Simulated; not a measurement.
# Si4Ir4Eu2, PBE: a self-consistent calculation at fixed positions

Program: an electronic-structure code (development build), plane waves with its own PAW datasets. The cell is disordered. It was generated, and needn't be a real material.

## Input

Lengths are in Å, energies in eV and positions fractional. Keys for the starting density, mixing and convergence are left out.

```yaml
crystal:
  lattice:
    - [6.701789, -1.040557, 0.519511]
    - [-1.00284, 6.045482, -0.166347]
    - [0.654658, -0.643984, 5.477722]
  atoms:
    - { symbol: Si, position: [0.855393, 0.795569, 0.591183] }
    - { symbol: Si, position: [0.49619, 0.510868, 0.821946] }
    - { symbol: Si, position: [0.493461, 0.571741, 0.250897] }
    - { symbol: Si, position: [0.157238, 0.262438, 0.778834] }
    - { symbol: Ir, position: [0.251182, 0.166264, 0.313145] }
    - { symbol: Ir, position: [0.847086, 0.436389, 0.884911] }
    - { symbol: Ir, position: [0.119154, 0.589354, 0.340244] }
    - { symbol: Ir, position: [0.697703, 0.372461, 0.426386] }
    - { symbol: Eu, position: [0.291916, 0.85922, 0.813725] }
    - { symbol: Eu, position: [0.829735, 0.9713, 0.112102] }
kpoints:
  mp_grid: { grid: [3, 3, 4], shift: [0.5, 0.5, 0.5] }
magnetization:
  spin_polarized: false
scf:
  occupations: { method: fermi_dirac }
  lower_state_search: "off"
hamiltonian:
  pseudopotentials: { kind: paw }
  xc: pbe
basis:
  ecutwfc: 420
```

## Result

- Free energy: -67803.9736 eV per cell, -6780.3974 eV per atom (its zero depends on the PAW datasets)
- Energy extrapolated to zero smearing: -67803.0950 eV per cell
- Valence electrons: 118
- k-points at the start of the run: 18
- Spin: not polarised

Electrons near each atom are the smooth valence density's integral over a sphere (radii in Å: Si 1.40, Ir 1.40, Eu 1.40). The spheres may overlap, only waves up to 11 Å⁻¹ are summed, and the values aren't ionic charges.

| Atom | Electrons |
|---|---|
| Si 1 | 3.20 |
| Si 2 | 3.53 |
| Si 3 | 3.48 |
| Si 4 | 3.32 |
| Ir 5 | 15.72 |
| Ir 6 | 15.68 |
| Ir 7 | 15.71 |
| Ir 8 | 15.86 |
| Eu 9 | 14.71 |
| Eu 10 | 14.80 |

Long-wave Fourier components of the smooth valence density, as its integral over the cell times exp(-iG·r), in electrons:

| h k l | d, Å | Re | Im |
|---|---|---|---|
| 1 0 0 | 6.364 | 15.4 | -0.39 |
| 0 1 0 | 5.790 | -10.6 | -6.26 |
| 0 0 1 | 5.403 | -0.02 | -14.6 |
| 1 -1 0 | 5.080 | -14.4 | -17.4 |
| 1 0 1 | 4.513 | 3.71 | 2.88 |
| 1 -1 1 | 4.202 | 6.88 | -4.14 |
| 0 1 -1 | 4.168 | 23.9 | 9.62 |
| 1 0 -1 | 3.812 | 7.62 | 13.8 |
| 1 1 0 | 3.772 | 6.05 | -9.84 |
| 0 1 1 | 3.763 | 2.21 | 7.07 |
| 1 -1 -1 | 3.345 | -4.47 | 25.4 |
| 2 -1 0 | 3.210 | -7.38 | 6.32 |
| 2 0 0 | 3.182 | -34.2 | 6.95 |
| 1 1 1 | 3.143 | 22.1 | 3.00 |

This state isn't known to be the ground state.
